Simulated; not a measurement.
# Yb2P2O8, a composed functional: a self-consistent calculation at fixed positions

Program: an electronic-structure code (development build), plane waves with its own PAW datasets. The cell is a known structure type with other elements put in, at an estimated volume. It was generated, and needn't be a real material.

## Input

Lengths are in Å, energies in eV and positions fractional. Keys for the starting density, mixing and convergence are left out.

```yaml
crystal:
  lattice:
    - [-3.416572, 3.416572, 2.991539]
    - [3.416572, -3.416572, 2.991539]
    - [3.416572, 3.416572, -2.991539]
  atoms:
    - { symbol: Yb, position: [0.875, 0.125, 0.75] }
    - { symbol: Yb, position: [0.125, 0.875, 0.25] }
    - { symbol: P, position: [0.625, 0.375, 0.25] }
    - { symbol: P, position: [0.375, 0.625, 0.75] }
    - { symbol: O, position: [0.285, 0.213, 0.072] }
    - { symbol: O, position: [0.213, 0.641, 0.928] }
    - { symbol: O, position: [0.641, 0.213, 0.428] }
    - { symbol: O, position: [0.213, 0.285, 0.572] }
    - { symbol: O, position: [0.715, 0.787, 0.928] }
    - { symbol: O, position: [0.787, 0.715, 0.428] }
    - { symbol: O, position: [0.359, 0.787, 0.572] }
    - { symbol: O, position: [0.787, 0.359, 0.072] }
kpoints:
  mp_grid: { grid: [4, 4, 4], shift: [0.5, 0.5, 0.5] }
magnetization:
  spin_polarized: false
scf:
  occupations: { method: fermi_dirac, width: 0.0103 }
  lower_state_search: "off"
hamiltonian:
  pseudopotentials: { kind: paw }
  xc: { exchange: { slater: 0.3, rpbe: 0.7 }, correlation: pbe }
basis:
  ecutwfc: 420
```

## Result

- Free energy: -33419.7291 eV per cell, -2784.9774 eV per atom (its zero depends on the PAW datasets)
- Energy extrapolated to zero smearing: -33419.7208 eV per cell
- Valence electrons: 106
- k-points at the start of the run: 11
- Spin: not polarised

Electrons near each atom are the smooth valence density's integral over a sphere (radii in Å: Yb 1.40, P 1.39, O 0.95). The spheres may overlap, only waves up to 11 Å⁻¹ are summed, and the values aren't ionic charges.

| Atom | Electrons |
|---|---|
| Yb 1 | 22.10 |
| Yb 2 | 22.10 |
| P 3 | 9.48 |
| P 4 | 9.48 |
| O 5 | 5.89 |
| O 6 | 5.89 |
| O 7 | 5.89 |
| O 8 | 5.89 |
| O 9 | 5.89 |
| O 10 | 5.89 |
| O 11 | 5.89 |
| O 12 | 5.89 |

Long-wave Fourier components of the smooth valence density, as its integral over the cell times exp(-iG·r), in electrons:

| h k l | d, Å | Re | Im |
|---|---|---|---|
| 1 0 0 | 4.501 | 19.5 | 0.00 |
| 0 1 0 | 4.501 | 19.5 | 0.00 |
| 0 1 -1 | 4.501 | -19.5 | 0.00 |
| 1 0 -1 | 4.501 | 19.5 | 0.00 |
| 1 -1 1 | 3.417 | -46.2 | 0.00 |
| 1 -1 -1 | 3.417 | 46.2 | 0.00 |
| 0 1 1 | 2.721 | 10.5 | 0.00 |
| 0 1 -2 | 2.721 | -10.5 | 0.00 |
| 1 0 1 | 2.721 | -10.5 | 0.00 |
| 1 0 -2 | 2.721 | -10.5 | 0.00 |
| 2 -1 0 | 2.721 | -10.5 | 0.00 |
| 1 -2 0 | 2.721 | -10.5 | 0.00 |
| 1 -2 1 | 2.721 | -10.5 | 0.00 |
| 2 -1 -1 | 2.721 | 10.5 | 0.00 |

This state isn't known to be the ground state.
